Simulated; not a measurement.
# F6Cs2KCr, r2SCAN +U: a self-consistent calculation at fixed positions

Program: an electronic-structure code (development build), plane waves with its own PAW datasets. The cell is a known structure type with other elements put in, then strained and with its atoms displaced. It was generated, and needn't be a real material.

## Input

Lengths are in Å, energies in eV and positions fractional. Keys for the starting density, mixing and convergence are left out.

```yaml
crystal:
  lattice:
    - [0.014809, 4.417422, 4.599923]
    - [4.335071, 0.069965, 4.544767]
    - [4.478913, 4.50611, -0.073878]
  atoms:
    - { symbol: F, position: [0.77474, 0.215685, 0.222309] }
    - { symbol: F, position: [0.210082, 0.783097, 0.226637] }
    - { symbol: F, position: [0.217859, 0.792237, 0.773698] }
    - { symbol: F, position: [0.779695, 0.214893, 0.785786] }
    - { symbol: F, position: [0.217426, 0.212148, 0.792394] }
    - { symbol: F, position: [0.776168, 0.782264, 0.218175] }
    - { symbol: Cs, position: [0.247505, 0.255329, 0.241989] }
    - { symbol: Cs, position: [0.748147, 0.746102, 0.750728] }
    - { symbol: K, position: [0.50483, 0.499277, 0.487864] }
    - { symbol: Cr, position: [0.998434, 0.99414, 0.000592] }
kpoints:
  mp_grid: { grid: [4, 4, 4], shift: [0.0, 0.5, 0.0] }
magnetization:
  spin_polarized: true
scf:
  occupations: { method: fermi_dirac, width: 0.023 }
hamiltonian:
  pseudopotentials: { kind: paw }
  xc: r2scan
  hubbard:
    projectors: all-electron-ortho-atomic
    sites: [{ species: Cr, l: d, u_eff: 1.66 }]
    double_counting: amf
total_charge: 1
basis:
  ecutwfc: 500
```

## Result

- Free energy: -21174.1534 eV per cell, -2117.4153 eV per atom (its zero depends on the PAW datasets)
- Energy extrapolated to zero smearing: -21174.1534 eV per cell
- Valence electrons: 82
- k-points at the start of the run: 32
- Spin: collinear
- Total spin moment of the cell: about 2.0 μB

Electrons near each atom are the smooth valence density's integral over a sphere (radii in Å: F 0.96, Cs 1.40, K 1.40, Cr 1.40). The spheres may overlap, only waves up to 11 Å⁻¹ are summed, and the values aren't ionic charges. The spin moments are the program's own, from other spheres that don't overlap.

| Atom | Electrons | Spin moment, μB |
|---|---|---|
| F 1 | 6.69 | 0.00 |
| F 2 | 6.69 | 0.00 |
| F 3 | 6.69 | 0.00 |
| F 4 | 6.69 | 0.00 |
| F 5 | 6.68 | 0.04 |
| F 6 | 6.69 | 0.05 |
| Cs 7 | 6.67 | 0.00 |
| Cs 8 | 6.66 | 0.00 |
| K 9 | 7.89 | 0.00 |
| Cr 10 | 13.71 | 1.62 |

Eigenvalues of the Hubbard occupation matrices (spin up; spin down):

- Cr 10 3d: 0.24 0.29 0.36 0.97 0.97; 0.13 0.13 0.19 0.29 0.30

Long-wave Fourier components of the smooth valence density, as its integral over the cell times exp(-iG·r), in electrons:

| h k l | d, Å | Re | Im |
|---|---|---|---|
| 0 0 1 | 5.287 | 12.4 | -0.77 |
| 1 1 1 | 5.175 | 12.0 | 0.15 |
| 1 0 0 | 5.145 | 12.0 | 0.53 |
| 0 1 0 | 5.062 | 12.8 | 0.36 |
| 1 1 0 | 4.608 | 20.6 | 0.27 |
| 1 0 1 | 4.425 | 20.8 | 0.36 |
| 0 1 1 | 4.396 | 20.8 | 0.23 |
| 1 0 -1 | 3.227 | 11.8 | -0.37 |
| 0 1 -1 | 3.197 | 12.0 | -1.61 |
| 2 1 1 | 3.186 | 11.6 | 0.70 |
| 1 1 2 | 3.176 | 11.6 | 1.25 |
| 1 2 1 | 3.136 | 11.7 | 1.17 |
| 1 -1 0 | 3.064 | 11.5 | -1.03 |
| 1 1 -1 | 2.791 | 0.22 | 0.61 |

This state isn't known to be the ground state.
